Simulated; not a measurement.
# Na5SCoO2, a composed functional: a self-consistent calculation at fixed positions

Program: an electronic-structure code (development build), plane waves with its own PAW datasets. The cell is disordered. It was generated, and needn't be a real material.

## Input

Lengths are in Å, energies in eV and positions fractional. Keys for the starting density, mixing and convergence are left out.

```yaml
crystal:
  lattice:
    - [6.18803, -0.922093, 0.184484]
    - [1.015075, 5.520518, 0.786295]
    - [-0.414883, 0.352349, 5.441951]
  atoms:
    - { symbol: Na, position: [0.007009, 0.052467, 0.155068] }
    - { symbol: S, position: [0.291014, 0.705674, 0.47687] }
    - { symbol: Na, position: [0.378103, 0.293548, 0.335876] }
    - { symbol: Na, position: [0.583666, 0.224883, 0.856807] }
    - { symbol: Na, position: [0.857861, 0.563991, 0.112596] }
    - { symbol: Na, position: [0.015115, 0.944593, 0.683601] }
    - { symbol: Co, position: [0.672074, 0.702613, 0.524485] }
    - { symbol: O, position: [0.505413, 0.661336, 0.880173] }
    - { symbol: O, position: [0.208881, 0.3818, 0.875238] }
kpoints:
  mp_grid: { grid: [3, 3, 4], shift: [0.0, 0.0, 0.5] }
magnetization:
  spin_polarized: false
scf:
  occupations: { method: fermi_dirac, width: 0.0201 }
  lower_state_search: "off"
hamiltonian:
  pseudopotentials: { kind: paw }
  xc: { exchange: b88, correlation: lda }
basis:
  ecutwfc: 420
```

## Result

- Free energy: -14733.9586 eV per cell, -1637.1065 eV per atom (its zero depends on the PAW datasets)
- Energy extrapolated to zero smearing: -14733.9527 eV per cell
- Valence electrons: 80
- k-points at the start of the run: 18
- Spin: not polarised

Electrons near each atom are the smooth valence density's integral over a sphere (radii in Å: Na 1.40, S 1.32, Co 1.39, O 0.95). The spheres may overlap, only waves up to 11 Å⁻¹ are summed, and the values aren't ionic charges.

| Atom | Electrons |
|---|---|
| Na 1 | 8.32 |
| S 2 | 5.18 |
| Na 3 | 8.25 |
| Na 4 | 8.24 |
| Na 5 | 8.28 |
| Na 6 | 8.32 |
| Co 7 | 16.20 |
| O 8 | 5.38 |
| O 9 | 5.40 |

Long-wave Fourier components of the smooth valence density, as its integral over the cell times exp(-iG·r), in electrons:

| h k l | d, Å | Re | Im |
|---|---|---|---|
| 1 0 0 | 6.242 | -4.59 | 7.13 |
| 0 1 0 | 5.561 | -6.35 | 8.20 |
| 0 0 1 | 5.362 | -3.58 | 4.45 |
| 0 1 1 | 4.287 | -6.72 | -15.5 |
| 1 1 0 | 4.257 | -1.42 | -2.75 |
| 1 0 -1 | 4.201 | 10.4 | 3.36 |
| 1 -1 0 | 4.055 | 29.4 | -3.76 |
| 1 0 1 | 3.946 | 5.82 | -9.15 |
| 1 -1 -1 | 3.556 | -7.93 | -1.17 |
| 0 1 -1 | 3.539 | 2.45 | -18.8 |
| 1 1 1 | 3.513 | 1.17 | 10.6 |
| 1 1 -1 | 3.180 | 7.42 | -2.13 |
| 2 0 0 | 3.121 | 6.21 | -6.39 |
| 1 -1 1 | 2.986 | -16.7 | -3.60 |

This state isn't known to be the ground state.
